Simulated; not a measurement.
# Na2F2, a composed functional: a self-consistent calculation at fixed positions

Program: an electronic-structure code (development build), plane waves with its own PAW datasets. The cell is strained, with displaced atoms. It was generated, and needn't be a real material.

## Input

Lengths are in Å, energies in eV and positions fractional. Keys for the starting density, mixing and convergence are left out.

```yaml
crystal:
  lattice:
    - [-2.25821, 4.505744, 2.232762]
    - [2.28181, -0.003035, 2.262432]
    - [2.270435, 2.254815, 0.00834]
  atoms:
    - { symbol: Na, position: [0.003795, 0.948241, 0.011112] }
    - { symbol: Na, position: [0.494209, 0.469956, 0.032881] }
    - { symbol: F, position: [0.244263, 0.736751, 0.506019] }
    - { symbol: F, position: [0.764983, 0.223981, 0.482115] }
kpoints:
  mp_grid: { grid: [4, 7, 7], shift: [0.5, 0.5, 0.5] }
magnetization:
  spin_polarized: false
scf:
  occupations: { method: fermi_dirac }
  lower_state_search: "off"
hamiltonian:
  pseudopotentials: { kind: paw }
  xc: { exchange: rpbe, correlation: lyp }
basis:
  ecutwfc: 420
```

## Result

- Free energy: -4608.4276 eV per cell, -1152.1069 eV per atom (its zero depends on the PAW datasets)
- Energy extrapolated to zero smearing: -4608.4276 eV per cell
- Valence electrons: 32
- k-points at the start of the run: 98
- Spin: not polarised

Electrons near each atom are the smooth valence density's integral over a sphere (radii in Å: Na 1.40, F 0.96). The spheres may overlap, only waves up to 11 Å⁻¹ are summed, and the values aren't ionic charges.

| Atom | Electrons |
|---|---|
| Na 1 | 8.64 |
| Na 2 | 8.52 |
| F 3 | 6.76 |
| F 4 | 6.75 |

Long-wave Fourier components of the smooth valence density, as its integral over the cell times exp(-iG·r), in electrons:

| h k l | d, Å | Re | Im |
|---|---|---|---|
| 1 0 0 | 5.193 | 0.88 | -0.49 |
| 0 1 1 | 2.741 | -1.41 | 1.54 |
| 0 1 0 | 2.727 | 0.20 | 0.90 |
| 1 0 1 | 2.720 | 0.17 | 0.49 |
| 1 -1 0 | 2.619 | 2.04 | -1.56 |
| 1 1 1 | 2.614 | 2.25 | 0.22 |
| 0 0 1 | 2.602 | 2.22 | -2.11 |
| 2 0 0 | 2.596 | 2.41 | 0.75 |
| 1 -1 -1 | 2.270 | 20.3 | -2.99 |
| 2 0 1 | 2.255 | 20.6 | -1.64 |
| 1 1 0 | 2.251 | 20.2 | 3.86 |
| 2 -1 0 | 2.080 | -1.73 | -1.11 |
| 2 1 1 | 2.069 | -0.23 | 0.82 |
| 1 0 -1 | 2.065 | -0.99 | -0.99 |

This state isn't known to be the ground state.
